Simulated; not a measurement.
# Cr2Sb2, a composed functional: a self-consistent calculation at fixed positions

Program: an electronic-structure code (development build), plane waves with its own PAW datasets. The cell is a known structure type with other elements put in, at an estimated volume. It was generated, and needn't be a real material.

## Input

Lengths are in Å, energies in eV and positions fractional. Keys for the starting density, mixing and convergence are left out.

```yaml
crystal:
  lattice:
    - [0.0, 5.666104, 5.666104]
    - [2.833052, 0.0, 2.833052]
    - [2.833052, 2.833052, 0.0]
  atoms:
    - { symbol: Cr, position: [0.0, 0.0, 0.0], spin: 3.0 }
    - { symbol: Cr, position: [0.5, 0.0, 0.0], spin: 3.0 }
    - { symbol: Sb, position: [0.25, 0.5, 0.5], spin: 0.0 }
    - { symbol: Sb, position: [0.75, 0.5, 0.5], spin: 0.0 }
kpoints:
  mp_grid: { grid: [3, 6, 6], shift: [0.0, 0.0, 0.0] }
magnetization:
  spin_polarized: true
scf:
  occupations: { method: fermi_dirac }
hamiltonian:
  pseudopotentials: { kind: paw }
  xc: { exchange: r2scan, correlation: pbesol }
basis:
  ecutwfc: 500
```

## Result

- Free energy: -19789.6998 eV per cell, -4947.4250 eV per atom (its zero depends on the PAW datasets)
- Energy extrapolated to zero smearing: -19789.6655 eV per cell
- Valence electrons: 58
- k-points at the start of the run: 56 (the crystal's symmetry wasn't imposed)
- Spin: collinear
- Total spin moment of the cell: about 6.5 μB

Electrons near each atom are the smooth valence density's integral over a sphere (radii in Å: Cr 1.40, Sb 1.40). The spheres may overlap, only waves up to 11 Å⁻¹ are summed, and the values aren't ionic charges. The spin moments are the program's own, from other spheres that don't overlap.

| Atom | Electrons | Spin moment, μB |
|---|---|---|
| Cr 1 | 12.99 | 3.46 |
| Cr 2 | 12.99 | 3.46 |
| Sb 3 | 13.23 | -0.27 |
| Sb 4 | 13.23 | -0.27 |

Long-wave Fourier components of the smooth valence density, as the integral over the cell of the density times exp(-iG·r), in electrons:

| h k l | d, Å | Re | Im |
|---|---|---|---|
| 2 1 1 | 3.271 | 0.68 | 0.00 |
| 0 0 1 | 3.271 | 0.68 | 0.00 |
| 0 1 0 | 3.271 | 0.68 | 0.00 |
| 2 0 0 | 3.271 | 0.68 | 0.00 |
| 0 1 1 | 2.833 | 34.9 | 0.00 |
| 2 0 1 | 2.833 | 34.9 | 0.00 |
| 2 1 0 | 2.833 | 34.9 | 0.00 |
| 2 2 1 | 2.003 | 25.1 | 0.00 |
| 4 1 1 | 2.003 | 25.1 | 0.00 |
| 0 1 -1 | 2.003 | 25.1 | 0.00 |
| 2 0 -1 | 2.003 | 25.1 | 0.00 |
| 2 1 2 | 2.003 | 25.1 | 0.00 |
| 2 -1 0 | 2.003 | 25.1 | 0.00 |
| 0 1 2 | 1.708 | 1.63 | 0.00 |

This state isn't known to be the ground state.
